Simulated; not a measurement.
# La3Sn7Co2, r2SCAN with spin-orbit coupling: a self-consistent calculation at fixed positions

Program: an electronic-structure code (development build), plane waves with its own PAW datasets. The cell matches entry 1524263 of the Crystallography Open Database, at 1.001 times its volume per atom.

## Input

Lengths are in Å, energies in eV and positions fractional. Keys for the starting density, mixing and convergence are left out.

```yaml
crystal:
  lattice:
    - [4.591769, 0.0, 0.0]
    - [2.295885, -13.805319, 0.0]
    - [0.0, 0.0, -4.601773]
  atoms:
    - { symbol: La, position: [0.1845, 0.631, 0.0] }
    - { symbol: La, position: [0.8155, 0.369, 0.0] }
    - { symbol: Sn, position: [0.0907, 0.8186, 0.5] }
    - { symbol: Sn, position: [0.9093, 0.1814, 0.5] }
    - { symbol: La, position: [0.5, 0.0, 0.5] }
    - { symbol: Sn, position: [0.0, 0.0, 0.0] }
    - { symbol: Sn, position: [0.2822, 0.4356, 0.5] }
    - { symbol: Sn, position: [0.7178, 0.5644, 0.5] }
    - { symbol: Sn, position: [0.4095, 0.181, 0.0] }
    - { symbol: Sn, position: [0.5905, 0.819, 0.0] }
    - { symbol: Co, position: [0.3717, 0.2566, 0.5] }
    - { symbol: Co, position: [0.6283, 0.7434, 0.5] }
kpoints:
  mp_grid: { grid: [4, 2, 4], shift: [0.0, 0.5, 0.5] }
magnetization:
  noncollinear: true
  spin_orbit: true
scf:
  occupations: { method: fermi_dirac, width: 0.0737 }
hamiltonian:
  pseudopotentials: { kind: paw_fr }
  xc: r2scan
basis:
  ecutwfc: 500
```

## Result

- Free energy: -71217.9958 eV per cell, -5934.8330 eV per atom (its zero depends on the PAW datasets)
- Energy extrapolated to zero smearing: -71217.9106 eV per cell
- Valence electrons: 165
- k-points at the start of the run: 8
- Spin: spinor wavefunctions, with every site's spin moment under 0.01 μB

Electrons near each atom are the smooth valence density's integral over a sphere (radii in Å: La 1.40, Sn 1.40, Co 1.39). The spheres may overlap, only waves up to 11 Å⁻¹ are summed, and the values aren't ionic charges.

| Atom | Electrons |
|---|---|
| La 1 | 8.16 |
| La 2 | 8.16 |
| Sn 3 | 12.38 |
| Sn 4 | 12.38 |
| La 5 | 8.25 |
| Sn 6 | 12.27 |
| Sn 7 | 12.44 |
| Sn 8 | 12.44 |
| Sn 9 | 12.37 |
| Sn 10 | 12.37 |
| Co 11 | 16.90 |
| Co 12 | 16.90 |

Long-wave Fourier components of the smooth valence density, as its integral over the cell times exp(-iG·r), in electrons:

| h k l | d, Å | Re | Im |
|---|---|---|---|
| 0 1 0 | 13.805 | 6.23 | 0.00 |
| 0 2 0 | 6.903 | -27.1 | 0.00 |
| 0 3 0 | 4.602 | -17.1 | 0.00 |
| 0 0 1 | 4.602 | -34.0 | 0.00 |
| 1 0 0 | 4.530 | -15.6 | 0.00 |
| 1 1 0 | 4.530 | -15.6 | 0.00 |
| 0 1 1 | 4.366 | 15.9 | 0.00 |
| 0 1 -1 | 4.366 | 15.9 | 0.00 |
| 1 -1 0 | 4.109 | 26.0 | 0.00 |
| 1 2 0 | 4.109 | 26.0 | 0.00 |
| 0 2 1 | 3.829 | 18.0 | 0.00 |
| 0 2 -1 | 3.829 | 18.0 | 0.00 |
| 1 3 0 | 3.531 | 14.5 | 0.00 |
| 1 -2 0 | 3.531 | 14.5 | 0.00 |

A later search on this cell and these settings reached a lower state, so the state above isn't the ground state.
